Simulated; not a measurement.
# BH3, r2SCAN: a self-consistent calculation at fixed positions

Program: an electronic-structure code (development build), plane waves with its own PAW datasets. The system is an isolated atom, molecule or cluster in a periodic box.

## Input

Lengths are in Å, energies in eV and positions fractional. Keys for the starting density, mixing and convergence are left out.

```yaml
crystal:
  lattice:
    - [9.508564, 0.0, 0.0]
    - [0.0, 9.331695, 0.0]
    - [0.0, 0.0, 9.660636]
  atoms:
    - { symbol: B, position: [0.495656301, 0.511327191, 0.488987082] }
    - { symbol: H, position: [0.494963559, 0.576036057, 0.590471887] }
    - { symbol: H, position: [0.583922246, 0.540683261, 0.409528113] }
    - { symbol: H, position: [0.416077754, 0.423963943, 0.468801751] }
kpoints:
  mp_grid: { grid: [1, 1, 1], shift: [0.0, 0.0, 0.0] }
magnetization:
  spin_polarized: false
scf:
  occupations: { method: gaussian, width: 0.0161 }
  lower_state_search: "off"
hamiltonian:
  pseudopotentials: { kind: paw }
  xc: r2scan
basis:
  ecutwfc: 500
```

## Result

- Free energy: -203.3632 eV per cell, -50.8408 eV per atom (its zero depends on the PAW datasets)
- Energy extrapolated to zero smearing: -203.3632 eV per cell
- Valence electrons: 6
- k-points at the start of the run: 1
- Spin: not polarised

Electrons near each atom are the smooth valence density's integral over a sphere (radii in Å: B 1.15, H 0.66). The spheres may overlap, only waves up to 11 Å⁻¹ are summed, and the values aren't ionic charges.

| Atom | Electrons |
|---|---|
| B 1 | 3.28 |
| H 2 | 0.84 |
| H 3 | 0.82 |
| H 4 | 0.85 |

Long-wave Fourier components of the smooth valence density, as its integral over the cell times exp(-iG·r), in electrons:

| h k l | d, Å | Re | Im |
|---|---|---|---|
| 0 0 1 | 9.661 | -5.31 | -0.38 |
| 1 0 0 | 9.509 | -5.38 | -0.10 |
| 0 1 0 | 9.332 | -5.39 | 0.44 |
| 1 0 1 | 6.777 | 4.98 | 0.42 |
| 1 0 -1 | 6.777 | 4.55 | -0.11 |
| 0 1 1 | 6.712 | 4.55 | 0.05 |
| 0 1 -1 | 6.712 | 4.99 | -0.70 |
| 1 1 0 | 6.660 | 4.46 | -0.38 |
| 1 -1 0 | 6.660 | 5.22 | 0.50 |
| 1 1 1 | 5.483 | -3.93 | 0.06 |
| 1 1 -1 | 5.483 | -3.95 | 0.38 |
| 1 -1 1 | 5.483 | -5.05 | -0.84 |
| 1 -1 -1 | 5.483 | -4.21 | -0.06 |
| 0 0 2 | 4.830 | 3.63 | 0.62 |

This state isn't known to be the ground state.
